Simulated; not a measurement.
# AgCe, a composed functional: a self-consistent calculation at fixed positions

Program: an electronic-structure code (development build), plane waves with its own PAW datasets. The cell is a known structure type with other elements put in, at an estimated volume. It was generated, and needn't be a real material.

## Input

Lengths are in Å, energies in eV and positions fractional. Keys for the starting density, mixing and convergence are left out.

```yaml
crystal:
  lattice:
    - [3.730494, 0.0, 0.0]
    - [0.0, 3.730494, 0.0]
    - [0.0, 0.0, 3.730494]
  atoms:
    - { symbol: Ag, position: [0.0, 0.0, 0.0] }
    - { symbol: Ce, position: [0.5, 0.5, 0.5] }
kpoints:
  mp_grid: { grid: [5, 5, 5], shift: [0.0, 0.0, 0.0] }
magnetization:
  spin_polarized: false
scf:
  occupations: { method: cold, width: 0.0677 }
  lower_state_search: "off"
hamiltonian:
  pseudopotentials: { kind: paw }
  xc:
    exchange: { pbe: { weight: 1.0, kappa: 0.739, mu: 0.1244 } }
    correlation: lda
basis:
  ecutwfc: 420
```

## Result

- Free energy: -14106.9852 eV per cell, -7053.4926 eV per atom (its zero depends on the PAW datasets)
- Energy extrapolated to zero smearing: -14106.9851 eV per cell
- Valence electrons: 31
- k-points at the start of the run: 10
- Spin: not polarised

Electrons near each atom are the smooth valence density's integral over a sphere (radii in Å: Ag 1.40, Ce 1.40). The spheres may overlap, only waves up to 11 Å⁻¹ are summed, and the values aren't ionic charges.

| Atom | Electrons |
|---|---|
| Ag 1 | 18.15 |
| Ce 2 | 9.33 |

Long-wave Fourier components of the smooth valence density, as its integral over the cell times exp(-iG·r), in electrons:

| h k l | d, Å | Re | Im |
|---|---|---|---|
| 0 0 1 | 3.731 | 8.29 | 0.00 |
| 0 1 0 | 3.731 | 8.29 | 0.00 |
| 1 0 0 | 3.731 | 8.29 | 0.00 |
| 0 1 1 | 2.638 | 15.0 | 0.00 |
| 0 1 -1 | 2.638 | 15.0 | 0.00 |
| 1 0 1 | 2.638 | 15.0 | 0.00 |
| 1 0 -1 | 2.638 | 15.0 | 0.00 |
| 1 1 0 | 2.638 | 15.0 | 0.00 |
| 1 -1 0 | 2.638 | 15.0 | 0.00 |
| 1 1 1 | 2.154 | 6.90 | 0.00 |
| 1 1 -1 | 2.154 | 6.90 | 0.00 |
| 1 -1 1 | 2.154 | 6.90 | 0.00 |
| 1 -1 -1 | 2.154 | 6.90 | 0.00 |
| 0 0 2 | 1.865 | 8.55 | 0.00 |

This state isn't known to be the ground state.
